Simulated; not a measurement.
# Zr4Te4Ge4, a composed functional: a self-consistent calculation at fixed positions

Program: an electronic-structure code (development build), plane waves with its own PAW datasets. The cell is a crystal's, with a point defect. It was generated, and needn't be a real material.

## Input

Lengths are in Å, energies in eV and positions fractional. Keys for the starting density, mixing and convergence are left out.

```yaml
crystal:
  lattice:
    - [7.71009, 0.001157, -0.091624]
    - [0.000578, 3.842501, -0.06299]
    - [3.752177, -0.140862, 8.42514]
  atoms:
    - { symbol: Zr, position: [0.33571, 0.525283, 0.282255] }
    - { symbol: Zr, position: [0.895157, 0.540182, 0.235304] }
    - { symbol: Te, position: [0.348502, 0.962701, 0.746101] }
    - { symbol: Zr, position: [0.865163, 0.016202, 0.771464] }
    - { symbol: Te, position: [0.195961, 0.476404, 0.643191] }
    - { symbol: Zr, position: [0.660377, 0.461913, 0.645559] }
    - { symbol: Te, position: [0.060213, 0.970568, 0.397352] }
    - { symbol: Te, position: [0.557416, 0.995888, 0.350766] }
    - { symbol: Ge, position: [0.96704, 0.960834, 0.027195] }
    - { symbol: Ge, position: [0.485378, 0.050669, 0.965902] }
    - { symbol: Ge, position: [0.202278, 0.416119, 0.991043] }
    - { symbol: Ge, position: [0.730329, 0.46635, 0.96332] }
kpoints:
  mp_grid: { grid: [3, 5, 2], shift: [0.0, 0.0, 0.0] }
magnetization:
  spin_polarized: false
scf:
  occupations: { method: fermi_dirac }
  lower_state_search: "off"
hamiltonian:
  pseudopotentials: { kind: paw }
  xc: { exchange: pbe, correlation: lda }
basis:
  ecutwfc: 420
```

## Result

- Free energy: -62388.1044 eV per cell, -5199.0087 eV per atom (its zero depends on the PAW datasets)
- Energy extrapolated to zero smearing: -62387.9711 eV per cell
- Valence electrons: 168
- k-points at the start of the run: 16
- Spin: not polarised

Electrons near each atom are the smooth valence density's integral over a sphere (radii in Å: Zr 1.40, Te 1.40, Ge 1.40). The spheres may overlap, only waves up to 11 Å⁻¹ are summed, and the values aren't ionic charges.

| Atom | Electrons |
|---|---|
| Zr 1 | 10.20 |
| Zr 2 | 10.30 |
| Te 3 | 14.53 |
| Zr 4 | 10.41 |
| Te 5 | 14.49 |
| Zr 6 | 10.11 |
| Te 7 | 14.41 |
| Te 8 | 14.35 |
| Ge 9 | 13.34 |
| Ge 10 | 13.15 |
| Ge 11 | 13.25 |
| Ge 12 | 13.28 |

Long-wave Fourier components of the smooth valence density, as its integral over the cell times exp(-iG·r), in electrons:

| h k l | d, Å | Re | Im |
|---|---|---|---|
| 0 0 1 | 8.466 | 15.7 | 7.79 |
| 1 0 0 | 7.080 | 2.67 | -9.32 |
| 1 0 1 | 6.953 | 7.25 | 2.35 |
| 1 0 -1 | 4.607 | -2.02 | 15.1 |
| 1 0 2 | 4.503 | 3.07 | -5.49 |
| 0 0 2 | 4.233 | 2.17 | 14.0 |
| 2 0 1 | 3.854 | -5.06 | -9.90 |
| 0 1 0 | 3.841 | 8.52 | -4.64 |
| 0 1 -1 | 3.542 | -8.92 | -7.96 |
| 2 0 0 | 3.540 | -0.31 | 0.28 |
| 2 0 2 | 3.476 | 9.69 | -8.40 |
| 0 1 1 | 3.455 | 5.21 | -8.38 |
| 1 1 0 | 3.395 | -5.44 | 7.67 |
| 1 -1 1 | 3.382 | 2.40 | -9.07 |

This state isn't known to be the ground state.
